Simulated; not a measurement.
# ZrNi3, r2SCAN: a self-consistent calculation at fixed positions

Program: an electronic-structure code (development build), plane waves with its own PAW datasets. The cell is a known structure type with other elements put in, at an estimated volume. It was generated, and needn't be a real material.

## Input

Lengths are in Å, energies in eV and positions fractional. Keys for the starting density, mixing and convergence are left out.

```yaml
crystal:
  lattice:
    - [3.635744, 0.0, 0.0]
    - [0.0, 3.635744, 0.0]
    - [0.0, 0.0, 3.635744]
  atoms:
    - { symbol: Zr, position: [0.0, 0.0, 0.0] }
    - { symbol: Ni, position: [0.0, 0.5, 0.5] }
    - { symbol: Ni, position: [0.5, 0.0, 0.5] }
    - { symbol: Ni, position: [0.5, 0.5, 0.0] }
kpoints:
  mp_grid: { grid: [5, 5, 5], shift: [0.5, 0.5, 0.5] }
magnetization:
  spin_polarized: false
scf:
  occupations: { method: fermi_dirac, width: 0.0361 }
  lower_state_search: "off"
hamiltonian:
  pseudopotentials: { kind: paw }
  xc: r2scan
basis:
  ecutwfc: 500
```

## Result

- Free energy: -21732.3508 eV per cell, -5433.0877 eV per atom (its zero depends on the PAW datasets)
- Energy extrapolated to zero smearing: -21732.3426 eV per cell
- Valence electrons: 66
- k-points at the start of the run: 10
- Spin: not polarised

Electrons near each atom are the smooth valence density's integral over a sphere (radii in Å: Zr 1.40, Ni 1.38). The spheres may overlap, only waves up to 11 Å⁻¹ are summed, and the values aren't ionic charges.

| Atom | Electrons |
|---|---|
| Zr 1 | 10.65 |
| Ni 2 | 18.12 |
| Ni 3 | 18.12 |
| Ni 4 | 18.12 |

Long-wave Fourier components of the smooth valence density, as the integral over the cell of the density times exp(-iG·r), in electrons:

| h k l | d, Å | Re | Im |
|---|---|---|---|
| 0 0 1 | 3.636 | -7.58 | 0.00 |
| 0 1 0 | 3.636 | -7.58 | 0.00 |
| 1 0 0 | 3.636 | -7.58 | 0.00 |
| 0 1 1 | 2.571 | -7.70 | 0.00 |
| 0 1 -1 | 2.571 | -7.70 | 0.00 |
| 1 0 1 | 2.571 | -7.70 | 0.00 |
| 1 0 -1 | 2.571 | -7.70 | 0.00 |
| 1 1 0 | 2.571 | -7.70 | 0.00 |
| 1 -1 0 | 2.571 | -7.70 | 0.00 |
| 1 1 1 | 2.099 | 36.1 | 0.00 |
| 1 1 -1 | 2.099 | 36.1 | 0.00 |
| 1 -1 1 | 2.099 | 36.1 | 0.00 |
| 1 -1 -1 | 2.099 | 36.1 | 0.00 |
| 0 0 2 | 1.818 | 31.4 | 0.00 |

This state isn't known to be the ground state. Spin polarisation was switched off, and a magnetic state may lie much lower.
